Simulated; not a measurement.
# Ce2Ag2Ge2, PBE: a self-consistent calculation at fixed positions

Program: an electronic-structure code (development build), plane waves with its own PAW datasets. The cell is strained, with displaced atoms. It was generated, and needn't be a real material.

## Input

Lengths are in Å, energies in eV and positions fractional. Keys for the starting density, mixing and convergence are left out.

```yaml
crystal:
  lattice:
    - [2.224713, 3.857829, -0.030422]
    - [-2.247852, 3.871188, -0.059878]
    - [0.049983, -0.088465, 7.278867]
  atoms:
    - { symbol: Ce, position: [0.023742, 0.975285, 0.238045] }
    - { symbol: Ce, position: [0.036973, 0.96739, 0.74715] }
    - { symbol: Ag, position: [0.367811, 0.290062, 0.012505] }
    - { symbol: Ag, position: [0.666491, 0.685283, 0.487131] }
    - { symbol: Ge, position: [0.325744, 0.365505, 0.4441] }
    - { symbol: Ge, position: [0.656562, 0.648935, 0.941972] }
kpoints:
  mp_grid: { grid: [5, 5, 3], shift: [0.5, 0.0, 0.0] }
magnetization:
  spin_polarized: false
scf:
  occupations: { method: fermi_dirac }
  lower_state_search: "off"
hamiltonian:
  pseudopotentials: { kind: paw }
  xc: pbe
basis:
  ecutwfc: 420
```

## Result

- Free energy: -36924.7710 eV per cell, -6154.1285 eV per atom (its zero depends on the PAW datasets)
- Energy extrapolated to zero smearing: -36924.5205 eV per cell
- Valence electrons: 90
- k-points at the start of the run: 38
- Spin: not polarised

Electrons near each atom are the smooth valence density's integral over a sphere (radii in Å: Ce 1.40, Ag 1.40, Ge 1.40). The spheres may overlap, only waves up to 11 Å⁻¹ are summed, and the values aren't ionic charges.

| Atom | Electrons |
|---|---|
| Ce 1 | 9.42 |
| Ce 2 | 9.40 |
| Ag 3 | 18.31 |
| Ag 4 | 18.29 |
| Ge 5 | 13.15 |
| Ge 6 | 13.16 |

Long-wave Fourier components of the smooth valence density, as its integral over the cell times exp(-iG·r), in electrons:

| h k l | d, Å | Re | Im |
|---|---|---|---|
| 0 0 1 | 7.277 | 0.52 | -2.62 |
| 0 1 0 | 3.880 | -10.5 | 2.28 |
| 1 1 0 | 3.864 | -11.5 | 0.28 |
| 1 0 0 | 3.861 | -15.7 | -1.25 |
| 0 0 2 | 3.638 | 32.2 | 13.1 |
| 0 1 -1 | 3.458 | 9.10 | -11.6 |
| 1 1 -1 | 3.447 | -5.90 | 2.90 |
| 1 0 -1 | 3.411 | 2.71 | -5.97 |
| 1 0 1 | 3.410 | -8.64 | -4.43 |
| 0 1 1 | 3.391 | -2.94 | -9.78 |
| 1 1 1 | 3.379 | 8.24 | 5.40 |
| 0 1 -2 | 2.686 | -19.2 | 6.81 |
| 1 1 -2 | 2.681 | -28.3 | 5.54 |
| 1 0 -2 | 2.648 | -24.2 | 8.58 |

This state isn't known to be the ground state.
